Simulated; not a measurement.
# Ga2Tl4S12As4, r2SCAN: a self-consistent calculation at fixed positions

Program: an electronic-structure code (development build), plane waves with its own PAW datasets. The cell is a crystal's, with a point defect. It was generated, and needn't be a real material.

## Input

Lengths are in Å, energies in eV and positions fractional. Keys for the starting density, mixing and convergence are left out.

```yaml
crystal:
  lattice:
    - [6.525071, 0.010445, -7.031071]
    - [-3.274338, 5.688988, -0.01944]
    - [6.546651, -0.025242, 7.051193]
  atoms:
    - { symbol: Ga, position: [0.000438, 0.003249, 0.995515] }
    - { symbol: Ga, position: [0.500483, 0.005549, 0.499328] }
    - { symbol: Tl, position: [0.480373, 0.672739, 0.867972] }
    - { symbol: Tl, position: [0.978204, 0.665318, 0.353545] }
    - { symbol: Tl, position: [0.027845, 0.342202, 0.646754] }
    - { symbol: Tl, position: [0.524926, 0.33339, 0.139258] }
    - { symbol: S, position: [0.206436, 0.670901, 0.134565] }
    - { symbol: As, position: [0.706845, 0.66228, 0.624389] }
    - { symbol: As, position: [0.290565, 0.326474, 0.372023] }
    - { symbol: As, position: [0.793436, 0.333336, 0.863311] }
    - { symbol: S, position: [0.214239, 0.343782, 0.99453] }
    - { symbol: S, position: [0.720939, 0.341104, 0.494502] }
    - { symbol: S, position: [0.453771, 0.874562, 0.216919] }
    - { symbol: S, position: [0.952585, 0.872769, 0.718997] }
    - { symbol: S, position: [0.188495, 0.799454, 0.943744] }
    - { symbol: S, position: [0.679925, 0.790115, 0.460296] }
    - { symbol: S, position: [0.281061, 0.661499, 0.514947] }
    - { symbol: S, position: [0.778825, 0.671956, 0.013023] }
    - { symbol: As, position: [0.054324, 0.130094, 0.276009] }
    - { symbol: S, position: [0.552115, 0.127257, 0.776234] }
    - { symbol: S, position: [0.323971, 0.205625, 0.551897] }
    - { symbol: S, position: [0.816248, 0.199229, 0.049721] }
kpoints:
  mp_grid: { grid: [2, 3, 2], shift: [0.5, 0.0, 0.0] }
magnetization:
  spin_polarized: false
scf:
  occupations: { method: fermi_dirac, width: 0.035 }
  lower_state_search: "off"
hamiltonian:
  pseudopotentials: { kind: paw }
  xc: r2scan
total_charge: -1
basis:
  ecutwfc: 500
```

## Result

- Free energy: -83740.1742 eV per cell, -3806.3716 eV per atom (its zero depends on the PAW datasets)
- Energy extrapolated to zero smearing: -83740.1563 eV per cell
- Valence electrons: 211
- k-points at the start of the run: 6
- Spin: not polarised

Electrons near each atom are the smooth valence density's integral over a sphere (radii in Å: Ga 1.40, Tl 1.40, S 1.32, As 1.40). The spheres may overlap, only waves up to 11 Å⁻¹ are summed, and the values aren't ionic charges.

| Atom | Electrons |
|---|---|
| Ga 1 | 12.05 |
| Ga 2 | 11.97 |
| Tl 3 | 11.16 |
| Tl 4 | 11.15 |
| Tl 5 | 11.16 |
| Tl 6 | 11.15 |
| S 7 | 5.32 |
| As 8 | 14.65 |
| As 9 | 14.62 |
| As 10 | 14.30 |
| S 11 | 5.34 |
| S 12 | 5.49 |
| S 13 | 5.27 |
| S 14 | 5.39 |
| S 15 | 5.21 |
| S 16 | 5.53 |
| S 17 | 5.37 |
| S 18 | 5.35 |
| As 19 | 14.29 |
| S 20 | 5.43 |
| S 21 | 5.41 |
| S 22 | 5.34 |

Long-wave Fourier components of the smooth valence density, as its integral over the cell times exp(-iG·r), in electrons:

| h k l | d, Å | Re | Im |
|---|---|---|---|
| 0 0 1 | 8.824 | -7.36 | -1.47 |
| 1 0 0 | 8.823 | 5.68 | 5.53 |
| 1 0 -1 | 7.041 | 40.5 | 11.9 |
| 0 1 -1 | 5.963 | 14.1 | 5.92 |
| 1 -1 0 | 5.936 | 15.2 | 1.22 |
| 0 1 0 | 5.685 | -5.73 | -13.9 |
| 1 -1 1 | 5.672 | -7.21 | -14.0 |
| 1 0 1 | 5.661 | -17.2 | 0.09 |
| 1 1 -1 | 4.434 | 33.3 | -5.13 |
| 0 1 -2 | 4.428 | 4.11 | 8.48 |
| 1 -1 -1 | 4.412 | 6.00 | 14.2 |
| 0 0 2 | 4.412 | 17.7 | 9.83 |
| 2 0 0 | 4.412 | 16.4 | -2.93 |
| 2 -1 0 | 4.406 | 34.3 | -5.91 |

This state isn't known to be the ground state.
